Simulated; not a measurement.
# HgV, RPBE: a self-consistent calculation at fixed positions

Program: an electronic-structure code (development build), plane waves with its own PAW datasets. The cell is a known structure type with other elements put in, then strained and with its atoms displaced. It was generated, and needn't be a real material.

## Input

Lengths are in Å, energies in eV and positions fractional. Keys for the starting density, mixing and convergence are left out.

```yaml
crystal:
  lattice:
    - [0.008171, 2.777583, 2.679404]
    - [2.750035, 0.005162, 2.682413]
    - [2.754086, 2.784643, 0.001112]
  atoms:
    - { symbol: Hg, position: [0.99366, 0.019771, 0.99067] }
    - { symbol: V, position: [0.51666, 0.515921, 0.485297] }
kpoints:
  mp_grid: { grid: [6, 6, 6], shift: [0.5, 0.0, 0.0] }
magnetization:
  spin_polarized: false
scf:
  occupations: { method: fermi_dirac }
  lower_state_search: "off"
hamiltonian:
  pseudopotentials: { kind: paw }
  xc: rpbe
basis:
  ecutwfc: 420
```

## Result

- Free energy: -16742.8831 eV per cell, -8371.4416 eV per atom (its zero depends on the PAW datasets)
- Energy extrapolated to zero smearing: -16742.8299 eV per cell
- Valence electrons: 33
- k-points at the start of the run: 108
- Spin: not polarised

Electrons near each atom are the smooth valence density's integral over a sphere (radii in Å: Hg 1.40, V 1.40). The spheres may overlap, only waves up to 11 Å⁻¹ are summed, and the values aren't ionic charges.

| Atom | Electrons |
|---|---|
| Hg 1 | 18.81 |
| V 2 | 11.86 |

Long-wave Fourier components of the smooth valence density, as its integral over the cell times exp(-iG·r), in electrons:

| h k l | d, Å | Re | Im |
|---|---|---|---|
| 1 1 1 | 3.163 | 4.50 | 0.63 |
| 0 0 1 | 3.161 | 4.46 | -0.03 |
| 0 1 0 | 3.155 | 4.38 | -0.76 |
| 1 0 0 | 3.151 | 4.47 | 1.42 |
| 1 0 1 | 2.779 | 19.4 | 1.05 |
| 0 1 1 | 2.748 | 19.2 | -0.81 |
| 1 1 0 | 2.680 | 18.5 | -2.47 |
| 1 1 2 | 1.958 | 13.1 | 0.13 |
| 1 -1 0 | 1.950 | 12.9 | 1.18 |
| 0 1 -1 | 1.930 | 12.6 | -2.38 |
| 2 1 1 | 1.928 | 12.7 | -1.08 |
| 1 2 1 | 1.920 | 12.5 | -2.23 |
| 1 0 -1 | 1.917 | 12.6 | -1.21 |
| 1 0 2 | 1.670 | 0.89 | 0.48 |

This state isn't known to be the ground state.
